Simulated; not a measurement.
# Rh4Te4, r2SCAN: a self-consistent calculation at fixed positions

Program: an electronic-structure code (development build), plane waves with its own PAW datasets. The cell is disordered. It was generated, and needn't be a real material.

## Input

Lengths are in Å, energies in eV and positions fractional. Keys for the starting density, mixing and convergence are left out.

```yaml
crystal:
  lattice:
    - [5.701567, 0.191978, 0.140534]
    - [-0.538649, 5.421364, 0.63431]
    - [0.657414, 0.435959, 5.582021]
  atoms:
    - { symbol: Rh, position: [0.695564, 0.431474, 0.4601] }
    - { symbol: Rh, position: [0.111358, 0.161511, 0.35807] }
    - { symbol: Rh, position: [0.40585, 0.054464, 0.829831] }
    - { symbol: Rh, position: [0.993127, 0.319113, 0.821581] }
    - { symbol: Te, position: [0.675209, 0.028007, 0.214087] }
    - { symbol: Te, position: [0.304323, 0.714361, 0.530304] }
    - { symbol: Te, position: [0.83411, 0.828969, 0.752929] }
    - { symbol: Te, position: [0.096321, 0.658121, 0.121826] }
kpoints:
  mp_grid: { grid: [3, 4, 4], shift: [0.0, 0.5, 0.0] }
magnetization:
  spin_polarized: false
scf:
  occupations: { method: fermi_dirac }
  lower_state_search: "off"
hamiltonian:
  pseudopotentials: { kind: paw }
  xc: r2scan
basis:
  ecutwfc: 500
```

## Result

- Free energy: -53636.8978 eV per cell, -6704.6122 eV per atom (its zero depends on the PAW datasets)
- Energy extrapolated to zero smearing: -53636.7712 eV per cell
- Valence electrons: 132
- k-points at the start of the run: 24
- Spin: not polarised

Electrons near each atom are the smooth valence density's integral over a sphere (radii in Å: Rh 1.40, Te 1.40). The spheres may overlap, only waves up to 11 Å⁻¹ are summed, and the values aren't ionic charges.

| Atom | Electrons |
|---|---|
| Rh 1 | 16.06 |
| Rh 2 | 16.08 |
| Rh 3 | 16.07 |
| Rh 4 | 16.14 |
| Te 5 | 14.10 |
| Te 6 | 14.18 |
| Te 7 | 14.12 |
| Te 8 | 14.16 |

Long-wave Fourier components of the smooth valence density, as its integral over the cell times exp(-iG·r), in electrons:

| h k l | d, Å | Re | Im |
|---|---|---|---|
| 1 0 0 | 5.625 | 16.0 | 0.07 |
| 0 0 1 | 5.477 | -10.2 | 4.71 |
| 0 1 0 | 5.374 | 11.1 | -3.56 |
| 1 0 1 | 4.275 | 8.20 | -2.39 |
| 0 1 1 | 4.264 | 8.50 | 2.41 |
| 1 -1 0 | 4.073 | -18.4 | 2.81 |
| 1 1 0 | 3.721 | -7.55 | -6.38 |
| 1 0 -1 | 3.647 | 7.43 | -0.63 |
| 0 1 -1 | 3.515 | 13.1 | -0.93 |
| 1 1 1 | 3.485 | -15.8 | 4.93 |
| 1 -1 -1 | 3.317 | -14.4 | 0.92 |
| 1 -1 1 | 3.222 | -7.62 | 4.27 |
| 2 0 0 | 2.812 | -5.35 | -8.25 |
| 1 1 -1 | 2.787 | -29.2 | 30.5 |

This state isn't known to be the ground state.
